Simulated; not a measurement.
# BaVO3, PBE: a self-consistent calculation at fixed positions

Program: an electronic-structure code (development build), plane waves with its own PAW datasets. The cell is a known structure type with other elements put in, then strained and with its atoms displaced. It was generated, and needn't be a real material.

## Input

Lengths are in Å, energies in eV and positions fractional. Keys for the starting density, mixing and convergence are left out.

```yaml
crystal:
  lattice:
    - [3.795061, -0.123276, -0.01886]
    - [-0.123276, 4.128428, -0.035178]
    - [-0.018946, -0.035338, 4.064324]
  atoms:
    - { symbol: Ba, position: [0.015862, 0.996228, 0.941721] }
    - { symbol: V, position: [0.50909, 0.489396, 0.530104] }
    - { symbol: O, position: [0.518231, 0.477844, 0.988011] }
    - { symbol: O, position: [0.555266, 0.95752, 0.521682] }
    - { symbol: O, position: [0.977521, 0.491514, 0.483796] }
kpoints:
  mp_grid: { grid: [5, 5, 5], shift: [0.0, 0.0, 0.5] }
magnetization:
  spin_polarized: false
scf:
  occupations: { method: cold, width: 0.0119 }
  lower_state_search: "off"
hamiltonian:
  pseudopotentials: { kind: paw }
  xc: pbe
basis:
  ecutwfc: 420
```

## Result

- Free energy: -10569.3294 eV per cell, -2113.8659 eV per atom (its zero depends on the PAW datasets)
- Energy extrapolated to zero smearing: -10569.3293 eV per cell
- Valence electrons: 41
- k-points at the start of the run: 63
- Spin: not polarised

Electrons near each atom are the smooth valence density's integral over a sphere (radii in Å: Ba 1.40, V 1.40, O 0.95). The spheres may overlap, only waves up to 11 Å⁻¹ are summed, and the values aren't ionic charges.

| Atom | Electrons |
|---|---|
| Ba 1 | 7.50 |
| V 2 | 13.21 |
| O 3 | 5.67 |
| O 4 | 5.68 |
| O 5 | 5.73 |

Long-wave Fourier components of the smooth valence density, as the integral over the cell of the density times exp(-iG·r), in electrons:

| h k l | d, Å | Re | Im |
|---|---|---|---|
| 0 1 0 | 4.122 | -9.65 | -0.12 |
| 0 0 1 | 4.064 | -9.70 | 4.37 |
| 1 0 0 | 3.789 | -9.29 | 3.08 |
| 0 1 -1 | 2.920 | 6.78 | -1.29 |
| 1 -1 0 | 2.881 | 7.35 | -0.33 |
| 0 1 1 | 2.869 | 6.50 | -0.66 |
| 1 0 -1 | 2.786 | 6.08 | -0.56 |
| 1 0 1 | 2.757 | 5.69 | -4.00 |
| 1 1 0 | 2.707 | 6.26 | -0.55 |
| 1 -1 1 | 2.355 | 5.42 | 0.07 |
| 1 -1 -1 | 2.345 | 5.39 | -4.28 |
| 1 1 -1 | 2.273 | 5.77 | -1.64 |
| 1 1 1 | 2.233 | 5.42 | 2.26 |
| 0 2 0 | 2.061 | 15.8 | 3.65 |

This state isn't known to be the ground state.
